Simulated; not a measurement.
# Sr2F2Bi2S4, a composed functional: a self-consistent calculation at fixed positions

Program: an electronic-structure code (development build), plane waves with its own PAW datasets. The cell matches entry 4336114 of the Crystallography Open Database, at 0.981 times its volume per atom.

## Input

Lengths are in Å, energies in eV and positions fractional. Keys for the starting density, mixing and convergence are left out.

```yaml
crystal:
  lattice:
    - [4.052758, 0.0, 0.0]
    - [0.0, 4.052758, 0.0]
    - [0.0, 0.0, 13.725129]
  atoms:
    - { symbol: Sr, position: [0.25, 0.25, 0.1025] }
    - { symbol: Sr, position: [0.75, 0.75, 0.8975] }
    - { symbol: F, position: [0.75, 0.25, 0.0] }
    - { symbol: F, position: [0.25, 0.75, 0.0] }
    - { symbol: Bi, position: [0.25, 0.25, 0.6286] }
    - { symbol: Bi, position: [0.75, 0.75, 0.3714] }
    - { symbol: S, position: [0.25, 0.25, 0.379] }
    - { symbol: S, position: [0.75, 0.75, 0.621] }
    - { symbol: S, position: [0.25, 0.25, 0.811] }
    - { symbol: S, position: [0.75, 0.75, 0.189] }
kpoints:
  mp_grid: { grid: [5, 5, 2], shift: [0.0, 0.0, 0.5] }
magnetization:
  spin_polarized: false
scf:
  occupations: { method: fermi_dirac }
  lower_state_search: "off"
hamiltonian:
  pseudopotentials: { kind: paw }
  xc: { exchange: r2scan, correlation: pbesol }
basis:
  ecutwfc: 500
```

## Result

- Free energy: -37246.9680 eV per cell, -3724.6968 eV per atom (its zero depends on the PAW datasets)
- Energy extrapolated to zero smearing: -37246.9680 eV per cell
- Valence electrons: 88
- k-points at the start of the run: 6
- Spin: not polarised

Electrons near each atom are the smooth valence density's integral over a sphere (radii in Å: Sr 1.40, F 0.96, Bi 1.40, S 1.32). The spheres may overlap, only waves up to 11 Å⁻¹ are summed, and the values aren't ionic charges.

| Atom | Electrons |
|---|---|
| Sr 1 | 8.03 |
| Sr 2 | 8.03 |
| F 3 | 6.78 |
| F 4 | 6.78 |
| Bi 5 | 12.60 |
| Bi 6 | 12.60 |
| S 7 | 5.30 |
| S 8 | 5.30 |
| S 9 | 5.40 |
| S 10 | 5.40 |

Long-wave Fourier components of the smooth valence density, as its integral over the cell times exp(-iG·r), in electrons:

| h k l | d, Å | Re | Im |
|---|---|---|---|
| 0 0 1 | 13.725 | 5.18 | 0.00 |
| 0 0 2 | 6.863 | 9.90 | 0.00 |
| 0 0 3 | 4.575 | 21.8 | 0.00 |
| 0 1 1 | 3.887 | 8.80 | 0.00 |
| 0 1 -1 | 3.887 | -8.80 | 0.00 |
| 1 0 1 | 3.887 | 8.80 | 0.00 |
| 1 0 -1 | 3.887 | -8.80 | 0.00 |
| 0 1 2 | 3.490 | -17.2 | 0.00 |
| 0 1 -2 | 3.490 | 17.2 | 0.00 |
| 1 0 2 | 3.490 | -17.2 | 0.00 |
| 1 0 -2 | 3.490 | 17.2 | 0.00 |
| 0 0 4 | 3.431 | -20.8 | 0.00 |
| 0 1 3 | 3.034 | -4.78 | 0.00 |
| 0 1 -3 | 3.034 | 4.78 | 0.00 |

This state isn't known to be the ground state.
